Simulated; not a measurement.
# ScAu, r2SCAN: a self-consistent calculation at fixed positions

Program: an electronic-structure code (development build), plane waves with its own PAW datasets. The cell matches entry 1510291 of the Crystallography Open Database, at 0.998 times its volume per atom.

## Input

Lengths are in Å, energies in eV and positions fractional. Keys for the starting density, mixing and convergence are left out.

```yaml
crystal:
  lattice:
    - [3.3675485, 0.0, 0.0]
    - [0.0, 3.3675485, 0.0]
    - [0.0, 0.0, 3.3675485]
  atoms:
    - { symbol: Sc, position: [0.5, 0.5, 0.5] }
    - { symbol: Au, position: [0.0, 0.0, 0.0] }
kpoints:
  mp_grid: { grid: [5, 5, 5], shift: [0.0, 0.0, 0.0] }
magnetization:
  spin_polarized: false
scf:
  occupations: { method: gaussian, width: 0.2877 }
  lower_state_search: "off"
hamiltonian:
  pseudopotentials: { kind: paw }
  xc: r2scan
basis:
  ecutwfc: 500
```

## Result

- Free energy: -15305.8703 eV per cell, -7652.9352 eV per atom (its zero depends on the PAW datasets)
- Energy extrapolated to zero smearing: -15305.8459 eV per cell
- Valence electrons: 30
- k-points at the start of the run: 10
- Spin: not polarised

Electrons near each atom are the smooth valence density's integral over a sphere (radii in Å: Sc 1.40, Au 1.40). The spheres may overlap, only waves up to 11 Å⁻¹ are summed, and the values aren't ionic charges.

| Atom | Electrons |
|---|---|
| Sc 1 | 9.49 |
| Au 2 | 17.99 |

Long-wave Fourier components of the smooth valence density, as its integral over the cell times exp(-iG·r), in electrons:

| h k l | d, Å | Re | Im |
|---|---|---|---|
| 0 0 1 | 3.368 | 6.04 | 0.00 |
| 0 1 0 | 3.368 | 6.04 | 0.00 |
| 1 0 0 | 3.368 | 6.04 | 0.00 |
| 0 1 1 | 2.381 | 14.1 | 0.00 |
| 0 1 -1 | 2.381 | 14.1 | 0.00 |
| 1 0 1 | 2.381 | 14.1 | 0.00 |
| 1 0 -1 | 2.381 | 14.1 | 0.00 |
| 1 1 0 | 2.381 | 14.1 | 0.00 |
| 1 -1 0 | 2.381 | 14.1 | 0.00 |
| 1 1 1 | 1.944 | 2.66 | 0.00 |
| 1 1 -1 | 1.944 | 2.66 | 0.00 |
| 1 -1 1 | 1.944 | 2.66 | 0.00 |
| 1 -1 -1 | 1.944 | 2.66 | 0.00 |
| 0 0 2 | 1.684 | 8.04 | 0.00 |

This state isn't known to be the ground state.
